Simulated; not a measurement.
# Fe2F11PRb4K2, r2SCAN: a self-consistent calculation at fixed positions

Program: an electronic-structure code (development build), plane waves with its own PAW datasets. The cell is a crystal's, with a point defect. It was generated, and needn't be a real material.

## Input

Lengths are in Å, energies in eV and positions fractional. Keys for the starting density, mixing and convergence are left out.

```yaml
crystal:
  lattice:
    - [-4.397101, 8.700518, 4.366453]
    - [4.357385, -0.01349, 4.353719]
    - [4.362406, 4.342167, -0.018511]
  atoms:
    - { symbol: Fe, position: [0.000574, 0.998178, 0.993573], spin: 4.0 }
    - { symbol: Fe, position: [0.494229, 0.493088, 0.006151], spin: 4.0 }
    - { symbol: F, position: [0.386579, 0.59218, 0.240127] }
    - { symbol: F, position: [0.893233, 0.10167, 0.209498] }
    - { symbol: F, position: [0.120082, 0.917623, 0.198446] }
    - { symbol: F, position: [0.608508, 0.39468, 0.216258] }
    - { symbol: F, position: [0.107438, 0.898266, 0.789808] }
    - { symbol: F, position: [0.605167, 0.393644, 0.794025] }
    - { symbol: P, position: [0.391877, 0.602143, 0.781792] }
    - { symbol: F, position: [0.888086, 0.10826, 0.778183] }
    - { symbol: F, position: [0.113809, 0.308621, 0.782359] }
    - { symbol: F, position: [0.602744, 0.799911, 0.781833] }
    - { symbol: F, position: [0.392469, 0.176124, 0.214056] }
    - { symbol: F, position: [0.891762, 0.68158, 0.222287] }
    - { symbol: Rb, position: [0.128871, 0.372542, 0.253315] }
    - { symbol: Rb, position: [0.630099, 0.87139, 0.240554] }
    - { symbol: Rb, position: [0.3757, 0.121245, 0.758154] }
    - { symbol: Rb, position: [0.878763, 0.626486, 0.75515] }
    - { symbol: K, position: [0.2498, 0.752084, 0.4877] }
    - { symbol: K, position: [0.747939, 0.248282, 0.509815] }
kpoints:
  mp_grid: { grid: [2, 4, 4], shift: [0.5, 0.5, 0.0] }
magnetization:
  spin_polarized: true
scf:
  occupations: { method: fermi_dirac }
hamiltonian:
  pseudopotentials: { kind: paw }
  xc: r2scan
total_charge: -2
basis:
  ecutwfc: 500
```

## Result

- Free energy: -34837.2895 eV per cell, -1741.8645 eV per atom (its zero depends on the PAW datasets)
- Energy extrapolated to zero smearing: -34837.2320 eV per cell
- Valence electrons: 170
- k-points at the start of the run: 16
- Spin: collinear
- Total spin moment of the cell: about 8.0 μB

Electrons near each atom are the smooth valence density's integral over a sphere (radii in Å: Fe 1.40, F 0.96, P 1.39, Rb 1.40, K 1.40). The spheres may overlap, only waves up to 11 Å⁻¹ are summed, and the values aren't ionic charges. The spin moments are the program's own, from other spheres that don't overlap.

| Atom | Electrons | Spin moment, μB |
|---|---|---|
| Fe 1 | 17.08 | 3.40 |
| Fe 2 | 17.52 | 2.71 |
| F 3 | 6.78 | 0.05 |
| F 4 | 6.79 | 0.06 |
| F 5 | 6.78 | 0.05 |
| F 6 | 6.78 | 0.03 |
| F 7 | 6.82 | 0.08 |
| F 8 | 6.80 | 0.05 |
| P 9 | 5.44 | 0.05 |
| F 10 | 6.79 | 0.05 |
| F 11 | 6.80 | 0.07 |
| F 12 | 6.80 | 0.04 |
| F 13 | 6.80 | 0.05 |
| F 14 | 6.80 | 0.06 |
| Rb 15 | 7.50 | 0.01 |
| Rb 16 | 7.50 | 0.01 |
| Rb 17 | 7.53 | 0.03 |
| Rb 18 | 7.47 | 0.00 |
| K 19 | 8.09 | 0.00 |
| K 20 | 7.97 | 0.01 |

Long-wave Fourier components of the smooth valence density, as its integral over the cell times exp(-iG·r), in electrons:

| h k l | d, Å | Re | Im |
|---|---|---|---|
| 1 0 0 | 10.094 | 1.04 | -0.36 |
| 0 1 0 | 5.262 | 2.61 | -3.13 |
| 0 1 1 | 5.253 | 4.10 | 1.54 |
| 1 0 1 | 5.252 | -1.67 | 3.14 |
| 2 0 0 | 5.047 | 27.7 | -1.88 |
| 0 0 1 | 5.045 | 30.3 | -2.75 |
| 1 -1 0 | 5.037 | 33.5 | -3.36 |
| 1 1 1 | 5.017 | 30.5 | -1.38 |
| 1 -1 -1 | 4.370 | 41.1 | -2.39 |
| 1 1 0 | 4.366 | 41.2 | -0.21 |
| 2 0 1 | 4.350 | 45.6 | 0.11 |
| 1 0 -1 | 4.018 | 3.87 | -3.35 |
| 2 -1 0 | 4.006 | -1.29 | 1.93 |
| 2 1 1 | 3.989 | -3.62 | 3.03 |

This state isn't known to be the ground state.
